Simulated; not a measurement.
# Br10Nb2, r2SCAN: a self-consistent calculation at fixed positions

Program: an electronic-structure code (development build), plane waves with its own PAW datasets. The cell is a known structure type with other elements put in, then strained and with its atoms displaced. It was generated, and needn't be a real material.

## Input

Lengths are in Å, energies in eV and positions fractional. Keys for the starting density, mixing and convergence are left out.

```yaml
crystal:
  lattice:
    - [6.904721, 0.069138, -0.07575]
    - [-2.978695, 8.813276, 0.036371]
    - [-2.871057, -1.099284, 5.602556]
  atoms:
    - { symbol: Br, position: [0.379338, 0.1517, 0.852113] }
    - { symbol: Br, position: [0.641947, 0.852802, 0.155578] }
    - { symbol: Br, position: [0.129623, 0.424254, 0.898187] }
    - { symbol: Br, position: [0.826297, 0.56629, 0.087708] }
    - { symbol: Br, position: [0.003756, 0.233938, 0.24911] }
    - { symbol: Br, position: [0.002087, 0.724901, 0.729974] }
    - { symbol: Nb, position: [0.256312, 0.252567, 0.114602] }
    - { symbol: Nb, position: [0.821726, 0.790111, 0.953205] }
    - { symbol: Br, position: [0.19885, 0.954505, 0.269023] }
    - { symbol: Br, position: [0.786808, 0.048219, 0.746044] }
    - { symbol: Br, position: [0.604805, 0.330538, 0.487742] }
    - { symbol: Br, position: [0.402641, 0.657974, 0.51503] }
kpoints:
  mp_grid: { grid: [3, 2, 3], shift: [0.0, 0.5, 0.5] }
magnetization:
  spin_polarized: false
scf:
  occupations: { method: fermi_dirac }
  lower_state_search: "off"
hamiltonian:
  pseudopotentials: { kind: paw }
  xc: r2scan
basis:
  ecutwfc: 500
```

## Result

- Free energy: -37065.3863 eV per cell, -3088.7822 eV per atom (its zero depends on the PAW datasets)
- Energy extrapolated to zero smearing: -37065.3856 eV per cell
- Valence electrons: 96
- k-points at the start of the run: 9
- Spin: not polarised

Electrons near each atom are the smooth valence density's integral over a sphere (radii in Å: Br 1.40, Nb 1.40). The spheres may overlap, only waves up to 11 Å⁻¹ are summed, and the values aren't ionic charges.

| Atom | Electrons |
|---|---|
| Br 1 | 6.11 |
| Br 2 | 6.18 |
| Br 3 | 6.26 |
| Br 4 | 6.24 |
| Br 5 | 6.30 |
| Br 6 | 6.15 |
| Nb 7 | 11.60 |
| Nb 8 | 11.45 |
| Br 9 | 6.20 |
| Br 10 | 6.11 |
| Br 11 | 6.17 |
| Br 12 | 6.05 |

Long-wave Fourier components of the smooth valence density, as the integral over the cell of the density times exp(-iG·r), in electrons:

| h k l | d, Å | Re | Im |
|---|---|---|---|
| 0 1 0 | 8.685 | 4.06 | -1.04 |
| 1 -1 0 | 5.834 | 19.6 | -2.41 |
| 1 0 0 | 5.723 | 7.97 | 0.40 |
| 1 0 -1 | 5.587 | 20.6 | 0.94 |
| 0 0 1 | 5.571 | 20.4 | -3.30 |
| 0 1 -1 | 5.150 | 10.9 | 1.59 |
| 1 -1 -1 | 5.086 | 15.2 | 5.07 |
| 1 1 -1 | 4.388 | -12.9 | 2.52 |
| 0 2 0 | 4.342 | -19.6 | 2.11 |
| 0 1 1 | 4.333 | -4.68 | -0.17 |
| 1 -2 0 | 4.274 | 2.81 | 1.09 |
| 1 1 0 | 4.145 | -19.0 | 5.92 |
| 0 2 -1 | 3.788 | -14.0 | 0.92 |
| 1 -2 -1 | 3.732 | -10.7 | -0.69 |

This state isn't known to be the ground state.
